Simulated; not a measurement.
# As4, PBE0: a self-consistent calculation at fixed positions

Program: an electronic-structure code (development build), plane waves with its own PAW datasets. The cell is a known structure type with other elements put in, at an estimated volume. It was generated, and needn't be a real material.

## Input

Lengths are in Å, energies in eV and positions fractional. Keys for the starting density, mixing and convergence are left out.

```yaml
crystal:
  lattice:
    - [-3.574469, 0.0, 0.0]
    - [0.0, -4.729962, 0.0]
    - [1.787235, 0.0, 5.669475]
  atoms:
    - { symbol: As, position: [0.098, 0.91, 0.196] }
    - { symbol: As, position: [0.598, 0.59, 0.196] }
    - { symbol: As, position: [0.902, 0.09, 0.804] }
    - { symbol: As, position: [0.402, 0.41, 0.804] }
kpoints:
  mp_grid: { grid: [4, 3, 2], shift: [0, 0, 0] }
magnetization:
  spin_polarized: false
scf:
  occupations: { method: gaussian, width: 0.0826 }
hamiltonian:
  pseudopotentials: { kind: paw }
  xc: pbe0
basis:
  ecutwfc: 420
```

## Result

The hybrid ran on the mesh above. Its free energy and density were then corrected to a 5×4×3 mesh, by adding the change that a PBE run showed between the two meshes.

- Free energy: -19428.3900 eV per cell, -4857.0975 eV per atom (its zero depends on the PAW datasets)
- Valence electrons: 60
- k-points at the start of the run: 12
- Spin: not polarised

Electrons near each atom are the smooth valence density's integral over a sphere (radii in Å: As 1.40). The spheres may overlap, only waves up to 11 Å⁻¹ are summed, and the values aren't ionic charges.

| Atom | Electrons |
|---|---|
| As 1 | 14.27 |
| As 2 | 14.27 |
| As 3 | 14.27 |
| As 4 | 14.27 |

Long-wave Fourier components of the smooth valence density, as its integral over the cell times exp(-iG·r), in electrons:

| h k l | d, Å | Re | Im |
|---|---|---|---|
| 0 0 1 | 5.670 | 17.4 | 0.00 |
| 0 1 1 | 3.632 | 22.5 | 0.00 |
| 0 1 -1 | 3.632 | -22.5 | 0.00 |
| 0 0 2 | 2.835 | -30.0 | 0.00 |
| 1 1 -1 | 2.766 | 26.3 | 0.00 |
| 1 -1 -1 | 2.766 | 26.3 | 0.00 |
| 1 1 0 | 2.766 | 26.3 | 0.00 |
| 1 -1 0 | 2.766 | 26.3 | 0.00 |
| 0 1 2 | 2.432 | 11.7 | 0.00 |
| 0 1 -2 | 2.432 | -11.7 | 0.00 |
| 0 2 0 | 2.365 | 14.3 | 0.00 |
| 1 1 -2 | 2.276 | -7.60 | 0.00 |
| 1 -1 -2 | 2.276 | -7.60 | 0.00 |
| 1 1 1 | 2.276 | -7.60 | 0.00 |

This state isn't known to be the ground state.
